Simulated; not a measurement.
# Ni2I4, a composed functional +U: a self-consistent calculation at fixed positions

Program: an electronic-structure code (development build), plane waves with its own PAW datasets. The cell is disordered. It was generated, and needn't be a real material.

## Input

Lengths are in Å, energies in eV and positions fractional. Keys for the starting density, mixing and convergence are left out.

```yaml
crystal:
  lattice:
    - [5.929716, 1.089226, 0.350455]
    - [-0.231463, 6.005106, 0.253139]
    - [-0.442523, 0.499996, 4.830517]
  atoms:
    - { symbol: Ni, position: [0.799356, 0.165936, 0.814725] }
    - { symbol: Ni, position: [0.718033, 0.690047, 0.695742] }
    - { symbol: I, position: [0.252255, 0.538392, 0.731238] }
    - { symbol: I, position: [0.490093, 0.263196, 0.293033] }
    - { symbol: I, position: [0.308187, 0.012268, 0.843689] }
    - { symbol: I, position: [0.951588, 0.443755, 0.244341] }
kpoints:
  mp_grid: { grid: [3, 3, 4], shift: [0.0, 0.5, 0.5] }
magnetization:
  spin_polarized: false
scf:
  occupations: { method: fermi_dirac }
  lower_state_search: "off"
hamiltonian:
  pseudopotentials: { kind: paw }
  xc: { exchange: r2scan, correlation: pbe }
  hubbard:
    projectors: all-electron-ortho-atomic
    sites: [{ species: Ni, l: d, u: 4.33, j: 0.64 }]
basis:
  ecutwfc: 500
```

## Result

- Free energy: -41789.4404 eV per cell, -6964.9067 eV per atom (its zero depends on the PAW datasets)
- Energy extrapolated to zero smearing: -41789.3280 eV per cell
- Valence electrons: 104
- k-points at the start of the run: 18
- Spin: not polarised

Electrons near each atom are the smooth valence density's integral over a sphere (radii in Å: Ni 1.38, I 1.40). The spheres may overlap, only waves up to 11 Å⁻¹ are summed, and the values aren't ionic charges.

| Atom | Electrons |
|---|---|
| Ni 1 | 17.01 |
| Ni 2 | 17.01 |
| I 3 | 15.07 |
| I 4 | 15.09 |
| I 5 | 15.04 |
| I 6 | 15.04 |

Eigenvalues of the Hubbard occupation matrices (for one spin):

- Ni 1 3d: 0.72 0.91 0.97 0.98 0.98
- Ni 2 3d: 0.80 0.89 0.95 0.97 0.99

Long-wave Fourier components of the smooth valence density, as its integral over the cell times exp(-iG·r), in electrons:

| h k l | d, Å | Re | Im |
|---|---|---|---|
| 1 0 0 | 5.972 | -4.31 | 7.40 |
| 0 1 0 | 5.883 | -12.2 | -16.0 |
| 0 0 1 | 4.820 | 3.76 | 27.7 |
| 1 1 0 | 4.541 | -10.2 | 0.73 |
| 0 1 1 | 4.040 | -6.59 | 5.05 |
| 1 -1 0 | 3.911 | -11.9 | -2.77 |
| 1 0 -1 | 3.817 | 6.96 | -1.47 |
| 1 0 1 | 3.688 | 0.88 | -5.83 |
| 0 1 -1 | 3.480 | 30.0 | -19.0 |
| 1 1 1 | 3.464 | 12.5 | 2.74 |
| 1 -1 -1 | 3.239 | 8.26 | -7.79 |
| 1 1 -1 | 3.166 | 0.15 | -14.3 |
| 2 0 0 | 2.986 | -22.9 | 16.5 |
| 0 2 0 | 2.942 | -0.10 | -19.2 |

This state isn't known to be the ground state.
